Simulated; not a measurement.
# Be16O16, PBE +U: a self-consistent calculation at fixed positions

Program: an electronic-structure code (development build), plane waves with its own PAW datasets. The cell is a slab in vacuum. It was generated, and needn't be a real material.

## Input

Lengths are in Å, energies in eV and positions fractional. Keys for the starting density, mixing and convergence are left out.

```yaml
crystal:
  lattice:
    - [10.7442262, 0.0, 0.0]
    - [-5.3721131, 9.30477284, 0.0]
    - [0.0, 0.0, 12.0]
  atoms:
    - { symbol: Be, position: [0.009702767, 0.004851383, 0.5] }
    - { symbol: Be, position: [0.0, 0.25, 0.5] }
    - { symbol: Be, position: [0.0, 0.5, 0.5] }
    - { symbol: Be, position: [0.0, 0.75, 0.5] }
    - { symbol: Be, position: [0.25, 0.0, 0.5] }
    - { symbol: Be, position: [0.25, 0.25, 0.5] }
    - { symbol: Be, position: [0.25, 0.5, 0.5] }
    - { symbol: Be, position: [0.25, 0.75, 0.5] }
    - { symbol: Be, position: [0.5, 0.0, 0.5] }
    - { symbol: Be, position: [0.5, 0.25, 0.5] }
    - { symbol: Be, position: [0.5, 0.5, 0.5] }
    - { symbol: Be, position: [0.5, 0.75, 0.5] }
    - { symbol: Be, position: [0.745148617, 0.004851383, 0.5] }
    - { symbol: Be, position: [0.75, 0.25, 0.5] }
    - { symbol: Be, position: [0.75, 0.5, 0.5] }
    - { symbol: Be, position: [0.745148617, 0.740297233, 0.5] }
    - { symbol: O, position: [0.083333333, 0.166666667, 0.5] }
    - { symbol: O, position: [0.083333333, 0.416666667, 0.5] }
    - { symbol: O, position: [0.083333333, 0.666666667, 0.5] }
    - { symbol: O, position: [0.083333333, 0.916666667, 0.5] }
    - { symbol: O, position: [0.333333333, 0.166666667, 0.5] }
    - { symbol: O, position: [0.333333333, 0.416666667, 0.5] }
    - { symbol: O, position: [0.333333333, 0.666666667, 0.5] }
    - { symbol: O, position: [0.333333333, 0.916666667, 0.5] }
    - { symbol: O, position: [0.583333333, 0.166666667, 0.5] }
    - { symbol: O, position: [0.583333333, 0.416666667, 0.5] }
    - { symbol: O, position: [0.583333333, 0.666666667, 0.5] }
    - { symbol: O, position: [0.583333333, 0.916666667, 0.5] }
    - { symbol: O, position: [0.833333333, 0.166666667, 0.5] }
    - { symbol: O, position: [0.833333333, 0.416666667, 0.5] }
    - { symbol: O, position: [0.833333333, 0.666666667, 0.5] }
    - { symbol: O, position: [0.833333333, 0.916666667, 0.5] }
kpoints:
  mp_grid: { grid: [2, 2, 1], shift: [0.0, 0.0, 0.0] }
magnetization:
  spin_polarized: true
  initial_magnetization: 1.0
scf:
  occupations: { method: fermi_dirac }
hamiltonian:
  pseudopotentials: { kind: paw }
  xc: pbe
  hubbard:
    projectors: all-electron-ortho-atomic
    sites: [{ species: O, l: p, u_eff: 5.43 }]
basis:
  ecutwfc: 420
total_charge: 1
```

## Result

- Free energy: -10586.7266 eV per cell, -330.8352 eV per atom (its zero depends on the PAW datasets)
- Energy extrapolated to zero smearing: -10586.7209 eV per cell
- Valence electrons: 127
- k-points at the start of the run: 2
- Spin: collinear
- Total spin moment of the cell: about 1.0 μB

Electrons near each atom are the smooth valence density's integral over a sphere (radii in Å: Be 1.31, O 0.95). The spheres may overlap, only waves up to 11 Å⁻¹ are summed, and the values aren't ionic charges. The spin moments are the program's own, from other spheres that don't overlap.

| Atom | Electrons | Spin moment, μB |
|---|---|---|
| Be 1 | 4.61 | 0.00 |
| Be 2 | 4.57 | 0.00 |
| Be 3 | 4.58 | 0.00 |
| Be 4 | 4.57 | 0.00 |
| Be 5 | 4.57 | 0.00 |
| Be 6 | 4.57 | 0.00 |
| Be 7 | 4.58 | 0.00 |
| Be 8 | 4.58 | 0.00 |
| Be 9 | 4.57 | 0.00 |
| Be 10 | 4.57 | 0.00 |
| Be 11 | 4.57 | 0.00 |
| Be 12 | 4.57 | 0.00 |
| Be 13 | 4.61 | 0.00 |
| Be 14 | 4.57 | 0.00 |
| Be 15 | 4.57 | 0.00 |
| Be 16 | 4.61 | 0.00 |
| O 17 | 5.98 | 0.01 |
| O 18 | 5.97 | 0.00 |
| O 19 | 5.97 | 0.00 |
| O 20 | 5.98 | 0.01 |
| O 21 | 5.97 | 0.00 |
| O 22 | 5.97 | 0.00 |
| O 23 | 5.97 | 0.00 |
| O 24 | 5.97 | 0.00 |
| O 25 | 5.97 | 0.00 |
| O 26 | 5.97 | 0.00 |
| O 27 | 5.98 | 0.01 |
| O 28 | 5.98 | 0.01 |
| O 29 | 5.98 | 0.01 |
| O 30 | 5.97 | 0.00 |
| O 31 | 5.98 | 0.01 |
| O 32 | 5.60 | 0.65 |

Long-wave Fourier components of the smooth valence density, as its integral over the cell times exp(-iG·r), in electrons:

| h k l | d, Å | Re | Im |
|---|---|---|---|
| 0 0 1 | 12.000 | -123 | 0.00 |
| 0 1 0 | 9.305 | -0.51 | -0.33 |
| 1 0 0 | 9.305 | -0.33 | -0.51 |
| 1 -1 0 | 9.305 | -0.51 | -0.33 |
| 0 1 1 | 7.353 | 0.46 | 0.30 |
| 0 1 -1 | 7.353 | 0.46 | 0.30 |
| 1 0 1 | 7.353 | 0.30 | 0.46 |
| 1 0 -1 | 7.353 | 0.30 | 0.46 |
| 1 -1 1 | 7.353 | 0.46 | 0.30 |
| 1 -1 -1 | 7.353 | 0.46 | 0.30 |
| 0 0 2 | 6.000 | 113 | 0.00 |
| 1 1 0 | 5.372 | 0.00 | -0.62 |
| 1 -2 0 | 5.372 | -0.62 | 0.00 |
| 2 -1 0 | 5.372 | 0.00 | -0.62 |

This state isn't known to be the ground state.
